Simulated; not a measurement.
# S2Tl4, PBE: a self-consistent calculation at fixed positions

Program: an electronic-structure code (development build), plane waves with its own PAW datasets. The cell is a known structure type with other elements put in, then strained and with its atoms displaced. It was generated, and needn't be a real material.

## Input

Lengths are in Å, energies in eV and positions fractional. Keys for the starting density, mixing and convergence are left out.

```yaml
crystal:
  lattice:
    - [0.08036, 0.028716, 5.62407]
    - [3.692517, -3.468365, 2.84369]
    - [3.432035, 3.288243, -2.745178]
  atoms:
    - { symbol: S, position: [0.234945, 0.974138, 0.01697] }
    - { symbol: S, position: [0.728251, 0.046648, 0.032158] }
    - { symbol: Tl, position: [0.630696, 0.582053, 0.785416] }
    - { symbol: Tl, position: [0.121978, 0.199562, 0.536043] }
    - { symbol: Tl, position: [0.373999, 0.524416, 0.273919] }
    - { symbol: Tl, position: [0.931139, 0.719368, 0.502281] }
kpoints:
  mp_grid: { grid: [4, 4, 4], shift: [0.0, 0.5, 0.0] }
magnetization:
  spin_polarized: false
scf:
  occupations: { method: fermi_dirac, width: 0.1223 }
  lower_state_search: "off"
hamiltonian:
  pseudopotentials: { kind: paw }
  xc: pbe
basis:
  ecutwfc: 420
```

## Result

- Free energy: -47577.9212 eV per cell, -7929.6535 eV per atom (its zero depends on the PAW datasets)
- Energy extrapolated to zero smearing: -47577.8522 eV per cell
- Valence electrons: 64
- k-points at the start of the run: 32
- Spin: not polarised

Electrons near each atom are the smooth valence density's integral over a sphere (radii in Å: S 1.32, Tl 1.40). The spheres may overlap, only waves up to 11 Å⁻¹ are summed, and the values aren't ionic charges.

| Atom | Electrons |
|---|---|
| S 1 | 5.18 |
| S 2 | 5.17 |
| Tl 3 | 11.44 |
| Tl 4 | 11.37 |
| Tl 5 | 11.44 |
| Tl 6 | 11.38 |

Long-wave Fourier components of the smooth valence density, as its integral over the cell times exp(-iG·r), in electrons:

| h k l | d, Å | Re | Im |
|---|---|---|---|
| 0 1 0 | 5.040 | -8.76 | 6.23 |
| 0 0 1 | 4.785 | -10.1 | 0.87 |
| 1 1 0 | 4.474 | 1.82 | -4.34 |
| 1 0 0 | 4.352 | 2.13 | -2.39 |
| 1 0 -1 | 4.351 | -4.15 | 2.84 |
| 1 1 -1 | 4.303 | -6.06 | 4.31 |
| 0 1 1 | 3.558 | 3.99 | 0.40 |
| 0 1 -1 | 3.389 | 6.04 | -0.73 |
| 1 2 0 | 2.819 | -12.8 | -0.64 |
| 2 1 -1 | 2.811 | 18.9 | -3.22 |
| 1 -1 -1 | 2.770 | -13.8 | -1.89 |
| 1 1 1 | 2.739 | 17.7 | -5.72 |
| 1 2 -1 | 2.733 | 21.9 | 0.02 |
| 1 -1 0 | 2.728 | 15.4 | -0.15 |

This state isn't known to be the ground state.
